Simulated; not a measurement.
# Be10Au2, a composed functional: a self-consistent calculation at fixed positions

Program: an electronic-structure code (development build), plane waves with its own PAW datasets. The cell is a slab in vacuum. It was generated, and needn't be a real material.

## Input

Lengths are in Å, energies in eV and positions fractional. Keys for the starting density, mixing and convergence are left out.

```yaml
crystal:
  lattice:
    - [4.348821, 0.0, 0.0]
    - [2.14942, -3.747557, 0.0]
    - [0.0, 0.0, 22.83540291]
  atoms:
    - { symbol: Be, position: [0.685651, 0.680045, 0.37222904] }
    - { symbol: Be, position: [0.018193, 0.002702, 0.52866562] }
    - { symbol: Be, position: [0.692096, 0.16001, 0.37702524] }
    - { symbol: Be, position: [0.025768, 0.515042, 0.52765662] }
    - { symbol: Be, position: [0.861882, 0.83637, 0.44990114] }
    - { symbol: Be, position: [0.212253, 0.159976, 0.60633313] }
    - { symbol: Be, position: [0.19897, 0.678214, 0.37829092] }
    - { symbol: Be, position: [0.539162, 0.005426, 0.52637255] }
    - { symbol: Au, position: [0.17823, 0.182285, 0.43408142] }
    - { symbol: Au, position: [0.525454, 0.504281, 0.59173707] }
    - { symbol: Be, position: [0.513464, 0.515231, 0.46985994] }
    - { symbol: Be, position: [0.872315, 0.816306, 0.62777097] }
kpoints:
  mp_grid: { grid: [5, 5, 1], shift: [0.0, 0.0, 0.0] }
magnetization:
  spin_polarized: false
scf:
  occupations: { method: fermi_dirac, width: 0.0582 }
  lower_state_search: "off"
hamiltonian:
  pseudopotentials: { kind: paw }
  xc: { exchange: r2scan, correlation: pbe }
efield:
  axis: 3
  dipole_correction: true
  amplitude: -0.294
basis:
  ecutwfc: 500
```

## Result

- Free energy: -27253.9141 eV per cell, -2271.1595 eV per atom (its zero depends on the PAW datasets)
- Energy extrapolated to zero smearing: -27253.9029 eV per cell
- Valence electrons: 58
- k-points at the start of the run: 13
- Spin: not polarised

Electrons near each atom are the smooth valence density's integral over a sphere (radii in Å: Be 1.31, Au 1.40). The spheres may overlap, only waves up to 11 Å⁻¹ are summed, and the values aren't ionic charges.

| Atom | Electrons |
|---|---|
| Be 1 | 2.01 |
| Be 2 | 2.33 |
| Be 3 | 2.12 |
| Be 4 | 2.34 |
| Be 5 | 2.45 |
| Be 6 | 1.91 |
| Be 7 | 2.14 |
| Be 8 | 2.33 |
| Au 9 | 18.15 |
| Au 10 | 17.96 |
| Be 11 | 1.82 |
| Be 12 | 1.49 |

Long-wave Fourier components of the smooth valence density, as its integral over the cell times exp(-iG·r), in electrons:

| h k l | d, Å | Re | Im |
|---|---|---|---|
| 0 0 1 | 22.835 | -49.6 | 1.24 |
| 0 0 2 | 11.418 | 28.6 | -1.49 |
| 0 0 3 | 7.612 | -4.21 | 0.01 |
| 0 0 4 | 5.709 | -14.6 | 3.28 |
| 0 0 5 | 4.567 | 23.6 | -7.44 |
| 0 0 6 | 3.806 | -23.4 | 10.7 |
| 1 0 0 | 3.772 | -6.65 | -8.90 |
| 1 1 0 | 3.751 | 4.20 | -11.2 |
| 0 1 0 | 3.748 | -7.10 | -10.3 |
| 1 0 1 | 3.722 | -0.22 | -0.45 |
| 1 0 -1 | 3.722 | 10.2 | 17.3 |
| 1 1 1 | 3.701 | -5.02 | 19.8 |
| 1 1 -1 | 3.701 | -0.47 | 0.45 |
| 0 1 1 | 3.698 | 1.02 | 0.76 |

This state isn't known to be the ground state.
